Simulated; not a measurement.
# InSiTe3, PBE: a self-consistent calculation at fixed positions

Program: an electronic-structure code (development build), plane waves with its own PAW datasets. The cell is a slab in vacuum. It was generated, and needn't be a real material.

## Input

Lengths are in Å, energies in eV and positions fractional. Keys for the starting density, mixing and convergence are left out.

```yaml
crystal:
  lattice:
    - [7.163395, 0.0, 0.0]
    - [-0.065346, -7.129754, 0.0]
    - [0.0, 0.0, 14.620474]
  atoms:
    - { symbol: In, position: [0.76765, 0.497985, 0.358805] }
    - { symbol: Si, position: [0.261836, 0.329337, 0.216587] }
    - { symbol: Te, position: [0.071694, 0.2369, 0.070754] }
    - { symbol: Te, position: [0.595861, 0.226484, 0.219255] }
    - { symbol: Te, position: [0.121446, 0.222638, 0.364828] }
kpoints:
  mp_grid: { grid: [3, 3, 1], shift: [0.0, 0.0, 0.0] }
magnetization:
  spin_polarized: false
scf:
  occupations: { method: fermi_dirac }
  lower_state_search: "off"
hamiltonian:
  pseudopotentials: { kind: paw }
  xc: pbe
basis:
  ecutwfc: 420
```

## Result

- Free energy: -27171.4655 eV per cell, -5434.2931 eV per atom (its zero depends on the PAW datasets)
- Energy extrapolated to zero smearing: -27171.3785 eV per cell
- Valence electrons: 65
- k-points at the start of the run: 5
- Spin: not polarised

Electrons near each atom are the smooth valence density's integral over a sphere (radii in Å: In 1.40, Si 1.40, Te 1.40). The spheres may overlap, only waves up to 11 Å⁻¹ are summed, and the values aren't ionic charges.

| Atom | Electrons |
|---|---|
| In 1 | 11.25 |
| Si 2 | 3.12 |
| Te 3 | 13.95 |
| Te 4 | 14.04 |
| Te 5 | 14.05 |

Long-wave Fourier components of the smooth valence density, as the integral over the cell of the density times exp(-iG·r), in electrons:

| h k l | d, Å | Re | Im |
|---|---|---|---|
| 0 0 1 | 14.620 | -0.33 | -47.1 |
| 0 0 2 | 7.310 | -11.3 | 7.69 |
| 1 0 0 | 7.163 | 12.5 | 0.18 |
| 0 1 0 | 7.130 | -7.19 | -45.5 |
| 1 0 1 | 6.433 | 5.27 | -7.63 |
| 1 0 -1 | 6.433 | -2.00 | -2.71 |
| 0 1 1 | 6.408 | -26.0 | -0.93 |
| 0 1 -1 | 6.408 | 39.1 | -12.2 |
| 1 0 2 | 5.116 | 12.2 | -3.70 |
| 1 0 -2 | 5.116 | 19.7 | -14.6 |
| 0 1 2 | 5.104 | -1.30 | -1.55 |
| 0 1 -2 | 5.104 | 4.56 | 16.6 |
| 1 -1 0 | 5.077 | 9.12 | 0.03 |
| 1 1 0 | 5.030 | -9.37 | -20.1 |

This state isn't known to be the ground state.
